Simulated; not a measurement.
# F6AgNi, PBE: a self-consistent calculation at fixed positions

Program: an electronic-structure code (development build), plane waves with its own PAW datasets. The cell is a known structure type with other elements put in, then strained and with its atoms displaced. It was generated, and needn't be a real material.

## Input

Lengths are in Å, energies in eV and positions fractional. Keys for the starting density, mixing and convergence are left out.

```yaml
crystal:
  lattice:
    - [5.011289, 0.022216, 0.015697]
    - [-2.486405, 4.370636, -0.001498]
    - [0.001802, -2.914326, 4.68372]
  atoms:
    - { symbol: F, position: [0.20994, 0.891886, 0.767224] }
    - { symbol: F, position: [0.872273, 0.09467, 0.770986] }
    - { symbol: F, position: [0.657825, 0.540366, 0.766987] }
    - { symbol: F, position: [0.764833, 0.140219, 0.266931] }
    - { symbol: F, position: [0.112739, 0.894864, 0.21911] }
    - { symbol: F, position: [0.357543, 0.482438, 0.254835] }
    - { symbol: Ag, position: [0.989387, 0.97287, 0.985718] }
    - { symbol: Ni, position: [0.448908, 0.962943, 0.475653] }
kpoints:
  mp_grid: { grid: [4, 5, 4], shift: [0.0, 0.0, 0.5] }
magnetization:
  spin_polarized: true
  magnetic_field: 109.61
scf:
  occupations: { method: fermi_dirac }
hamiltonian:
  pseudopotentials: { kind: paw }
  xc: pbe
basis:
  ecutwfc: 420
```

## Result

- Free energy: -18269.1730 eV per cell, -2283.6466 eV per atom (its zero depends on the PAW datasets)
- Energy extrapolated to zero smearing: -18269.1259 eV per cell
- Valence electrons: 79
- k-points at the start of the run: 40
- Spin: collinear
- Total spin moment of the cell: about 1.0 μB

Electrons near each atom are the smooth valence density's integral over a sphere (radii in Å: F 0.96, Ag 1.40, Ni 1.38). The spheres may overlap, only waves up to 11 Å⁻¹ are summed, and the values aren't ionic charges. The spin moments are the program's own, from other spheres that don't overlap.

| Atom | Electrons | Spin moment, μB |
|---|---|---|
| F 1 | 6.89 | -0.05 |
| F 2 | 6.76 | 0.01 |
| F 3 | 6.82 | -0.08 |
| F 4 | 6.67 | 0.00 |
| F 5 | 6.87 | 0.02 |
| F 6 | 6.69 | -0.01 |
| Ag 7 | 20.73 | -0.27 |
| Ni 8 | 17.28 | 1.41 |

Long-wave Fourier components of the smooth valence density, as its integral over the cell times exp(-iG·r), in electrons:

| h k l | d, Å | Re | Im |
|---|---|---|---|
| 0 0 1 | 4.688 | 2.54 | -1.03 |
| 0 1 -1 | 4.180 | 4.62 | 0.01 |
| 1 0 0 | 4.178 | 4.21 | -2.77 |
| 1 -1 0 | 4.137 | 3.91 | -3.77 |
| 0 1 0 | 3.724 | 34.2 | 5.98 |
| 1 0 -1 | 3.698 | 35.4 | 0.25 |
| 1 -1 1 | 3.696 | 35.0 | 3.10 |
| 1 0 1 | 2.748 | 18.6 | 7.95 |
| 0 1 -2 | 2.738 | 17.3 | -0.94 |
| 1 -1 -1 | 2.725 | 19.3 | -6.26 |
| 1 1 -1 | 2.533 | 10.4 | 6.49 |
| 1 -2 1 | 2.514 | 9.49 | -1.81 |
| 2 -1 0 | 2.506 | 9.47 | 1.87 |
| 0 1 1 | 2.370 | -3.03 | 0.16 |

This state isn't known to be the ground state.
